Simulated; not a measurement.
# B2BiO6, r2SCAN: a self-consistent calculation at fixed positions

Program: an electronic-structure code (development build), plane waves with its own PAW datasets. The cell is a crystal's, with a point defect. It was generated, and needn't be a real material.

## Input

Lengths are in Å, energies in eV and positions fractional. Keys for the starting density, mixing and convergence are left out.

```yaml
crystal:
  lattice:
    - [3.488063, 2.479015, -0.055827]
    - [3.482151, -2.470589, -0.097765]
    - [1.851702, -0.05057, -6.146046]
  atoms:
    - { symbol: B, position: [0.308223, 0.194332, 0.307927] }
    - { symbol: B, position: [0.799425, 0.690605, 0.698429] }
    - { symbol: Bi, position: [0.005482, 0.993829, 0.002816] }
    - { symbol: O, position: [0.390893, 0.311743, 0.45565] }
    - { symbol: O, position: [0.67966, 0.600446, 0.546431] }
    - { symbol: O, position: [0.491149, 0.085983, 0.127448] }
    - { symbol: O, position: [0.912764, 0.496901, 0.880418] }
    - { symbol: O, position: [0.791663, 0.019137, 0.683437] }
    - { symbol: O, position: [0.965904, 0.20241, 0.311669] }
kpoints:
  mp_grid: { grid: [5, 5, 3], shift: [0.0, 0.5, 0.5] }
magnetization:
  spin_polarized: false
scf:
  occupations: { method: fermi_dirac, width: 0.029 }
  lower_state_search: "off"
hamiltonian:
  pseudopotentials: { kind: paw }
  xc: r2scan
basis:
  ecutwfc: 500
```

## Result

- Free energy: -16129.2063 eV per cell, -1792.1340 eV per atom (its zero depends on the PAW datasets)
- Energy extrapolated to zero smearing: -16129.1893 eV per cell
- Valence electrons: 57
- k-points at the start of the run: 38
- Spin: not polarised

Electrons near each atom are the smooth valence density's integral over a sphere (radii in Å: B 1.15, Bi 1.40, O 0.95). The spheres may overlap, only waves up to 11 Å⁻¹ are summed, and the values aren't ionic charges.

| Atom | Electrons |
|---|---|
| B 1 | 5.36 |
| B 2 | 5.43 |
| Bi 3 | 12.78 |
| O 4 | 5.65 |
| O 5 | 5.59 |
| O 6 | 5.95 |
| O 7 | 5.97 |
| O 8 | 5.70 |
| O 9 | 5.64 |

Long-wave Fourier components of the smooth valence density, as its integral over the cell times exp(-iG·r), in electrons:

| h k l | d, Å | Re | Im |
|---|---|---|---|
| 0 0 1 | 6.103 | 3.54 | -0.39 |
| 1 0 0 | 3.980 | 9.17 | 9.38 |
| 0 1 0 | 3.952 | 9.52 | -9.45 |
| 0 1 1 | 3.665 | 1.35 | -2.98 |
| 1 0 1 | 3.632 | 2.14 | 2.28 |
| 1 1 1 | 3.385 | 2.48 | -0.70 |
| 1 1 0 | 3.315 | -0.59 | -0.19 |
| 1 0 -1 | 3.099 | 19.8 | -5.93 |
| 0 1 -1 | 3.053 | 19.1 | 6.50 |
| 0 0 2 | 3.051 | 7.54 | -0.51 |
| 1 1 2 | 2.700 | 9.30 | -0.24 |
| 0 1 2 | 2.687 | 3.67 | -6.45 |
| 1 0 2 | 2.652 | 3.98 | 5.67 |
| 1 1 -1 | 2.595 | 4.38 | -0.11 |

This state isn't known to be the ground state.
